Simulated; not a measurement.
# Mn2VO8Cs, BLYP: a self-consistent calculation at fixed positions

Program: an electronic-structure code (development build), plane waves with its own PAW datasets. The cell is a known structure type with other elements put in, then strained and with its atoms displaced. It was generated, and needn't be a real material.

## Input

Lengths are in Å, energies in eV and positions fractional. Keys for the starting density, mixing and convergence are left out.

```yaml
crystal:
  lattice:
    - [5.652045, -0.063367, -0.067567]
    - [-2.8809, 5.004909, 0.066125]
    - [-0.095181, 0.052607, 7.855107]
  atoms:
    - { symbol: Mn, position: [0.670739, 0.338868, 0.289483] }
    - { symbol: Mn, position: [0.326749, 0.658631, 0.709831] }
    - { symbol: V, position: [0.006993, 0.999688, 0.50294] }
    - { symbol: O, position: [0.669896, 0.334231, 0.071296] }
    - { symbol: O, position: [0.332677, 0.661304, 0.927772] }
    - { symbol: Cs, position: [0.995384, 0.999046, 0.997167] }
    - { symbol: O, position: [0.15945, 0.837672, 0.640347] }
    - { symbol: O, position: [0.165669, 0.327853, 0.646642] }
    - { symbol: O, position: [0.671424, 0.832342, 0.649383] }
    - { symbol: O, position: [0.838052, 0.160879, 0.354216] }
    - { symbol: O, position: [0.32423, 0.160226, 0.355172] }
    - { symbol: O, position: [0.831138, 0.670905, 0.351951] }
kpoints:
  mp_grid: { grid: [4, 4, 3], shift: [0.0, 0.5, 0.0] }
magnetization:
  spin_polarized: false
scf:
  occupations: { method: fermi_dirac }
  lower_state_search: "off"
hamiltonian:
  pseudopotentials: { kind: paw }
  xc: blyp
basis:
  ecutwfc: 420
```

## Result

- Free energy: -20977.2821 eV per cell, -1748.1068 eV per atom (its zero depends on the PAW datasets)
- Energy extrapolated to zero smearing: -20977.1330 eV per cell
- Valence electrons: 100
- k-points at the start of the run: 24
- Spin: not polarised

Electrons near each atom are the smooth valence density's integral over a sphere (radii in Å: Mn 1.40, V 1.40, O 0.95, Cs 1.40). The spheres may overlap, only waves up to 11 Å⁻¹ are summed, and the values aren't ionic charges.

| Atom | Electrons |
|---|---|
| Mn 1 | 16.41 |
| Mn 2 | 16.46 |
| V 3 | 12.82 |
| O 4 | 5.51 |
| O 5 | 5.51 |
| Cs 6 | 6.68 |
| O 7 | 5.64 |
| O 8 | 5.63 |
| O 9 | 5.61 |
| O 10 | 5.60 |
| O 11 | 5.62 |
| O 12 | 5.62 |

Long-wave Fourier components of the smooth valence density, as its integral over the cell times exp(-iG·r), in electrons:

| h k l | d, Å | Re | Im |
|---|---|---|---|
| 0 0 1 | 7.853 | -21.9 | 0.30 |
| 0 1 0 | 4.972 | 3.33 | 0.01 |
| 1 -1 0 | 4.959 | 5.16 | -0.26 |
| 1 0 0 | 4.867 | 5.12 | -0.31 |
| 1 -1 -1 | 4.246 | 20.6 | 0.34 |
| 0 1 1 | 4.225 | -40.3 | -0.26 |
| 0 1 -1 | 4.177 | 19.8 | -0.03 |
| 1 0 -1 | 4.163 | -41.2 | 0.63 |
| 1 -1 1 | 4.142 | -40.9 | 1.31 |
| 1 0 1 | 4.110 | 20.5 | 1.21 |
| 0 0 2 | 3.926 | -7.83 | -0.27 |
| 1 -1 -2 | 3.120 | 6.66 | -0.64 |
| 0 1 2 | 3.101 | 26.7 | 0.00 |
| 1 0 -2 | 3.077 | 25.8 | -0.33 |

This state isn't known to be the ground state.
